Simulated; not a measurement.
# Mg2Ti2N4, PBEsol +U: a self-consistent calculation at fixed positions

Program: an electronic-structure code (development build), plane waves with its own PAW datasets. The cell is a known structure type with other elements put in, then strained and with its atoms displaced. It was generated, and needn't be a real material.

## Input

Lengths are in Å, energies in eV and positions fractional. Keys for the starting density, mixing and convergence are left out.

```yaml
crystal:
  lattice:
    - [2.892527, -0.003327, 0.009133]
    - [-1.44914, 2.511973, -0.00242]
    - [0.033102, 0.008982, 10.516142]
  atoms:
    - { symbol: Mg, position: [0.073717, 0.05284, 0.994322] }
    - { symbol: Mg, position: [0.889116, 0.92001, 0.518262] }
    - { symbol: Ti, position: [0.406893, 0.668905, 0.727688], spin: 1.0 }
    - { symbol: Ti, position: [0.699478, 0.332597, 0.251533], spin: 1.0 }
    - { symbol: "N", position: [0.279533, 0.624761, 0.145434] }
    - { symbol: "N", position: [0.740818, 0.413718, 0.627499] }
    - { symbol: "N", position: [0.369128, 0.646122, 0.364158] }
    - { symbol: "N", position: [0.600405, 0.335158, 0.860675] }
kpoints:
  mp_grid: { grid: [7, 7, 2], shift: [0.5, 0.0, 0.5] }
magnetization:
  spin_polarized: true
scf:
  occupations: { method: cold, width: 0.2438 }
hamiltonian:
  pseudopotentials: { kind: paw }
  xc: pbesol
  hubbard:
    projectors: all-electron-ortho-atomic
    sites: [{ species: Ti, l: d, u_eff: 6.56 }]
    double_counting: amf
basis:
  ecutwfc: 420
```

## Result

- Free energy: -10293.1479 eV per cell, -1286.6435 eV per atom (its zero depends on the PAW datasets)
- Energy extrapolated to zero smearing: -10293.1534 eV per cell
- Valence electrons: 64
- k-points at the start of the run: 49
- Spin: collinear
- Total spin moment of the cell: about 0.1 μB

Electrons near each atom are the smooth valence density's integral over a sphere (radii in Å: Mg 1.40, Ti 1.40, N 1.02). The spheres may overlap, only waves up to 11 Å⁻¹ are summed, and the values aren't ionic charges. The spin moments are the program's own, from other spheres that don't overlap.

| Atom | Electrons | Spin moment, μB |
|---|---|---|
| Mg 1 | 9.61 | 0.00 |
| Mg 2 | 10.30 | 0.00 |
| Ti 3 | 12.20 | 0.05 |
| Ti 4 | 12.17 | 0.00 |
| N 5 | 5.04 | 0.00 |
| N 6 | 5.28 | 0.00 |
| N 7 | 4.95 | 0.00 |
| N 8 | 4.92 | 0.00 |

Long-wave Fourier components of the smooth valence density, as the integral over the cell of the density times exp(-iG·r), in electrons:

| h k l | d, Å | Re | Im |
|---|---|---|---|
| 0 0 1 | 10.516 | -2.14 | 1.02 |
| 0 0 2 | 5.258 | -5.03 | -3.79 |
| 0 0 3 | 3.505 | 3.09 | 4.95 |
| 0 0 4 | 2.629 | 12.8 | 0.98 |
| 0 1 0 | 2.510 | -2.21 | 1.43 |
| 1 -1 0 | 2.509 | 4.47 | 1.75 |
| 1 0 0 | 2.504 | -1.37 | 3.42 |
| 1 -1 1 | 2.443 | -2.35 | 1.76 |
| 0 1 1 | 2.443 | -2.98 | -5.76 |
| 0 1 -1 | 2.441 | 6.27 | -7.67 |
| 1 0 1 | 2.439 | 2.78 | -10.3 |
| 1 -1 -1 | 2.438 | 2.94 | -8.37 |
| 1 0 -1 | 2.432 | -0.41 | -5.55 |
| 1 -1 2 | 2.268 | 18.5 | -0.10 |

This state isn't known to be the ground state.
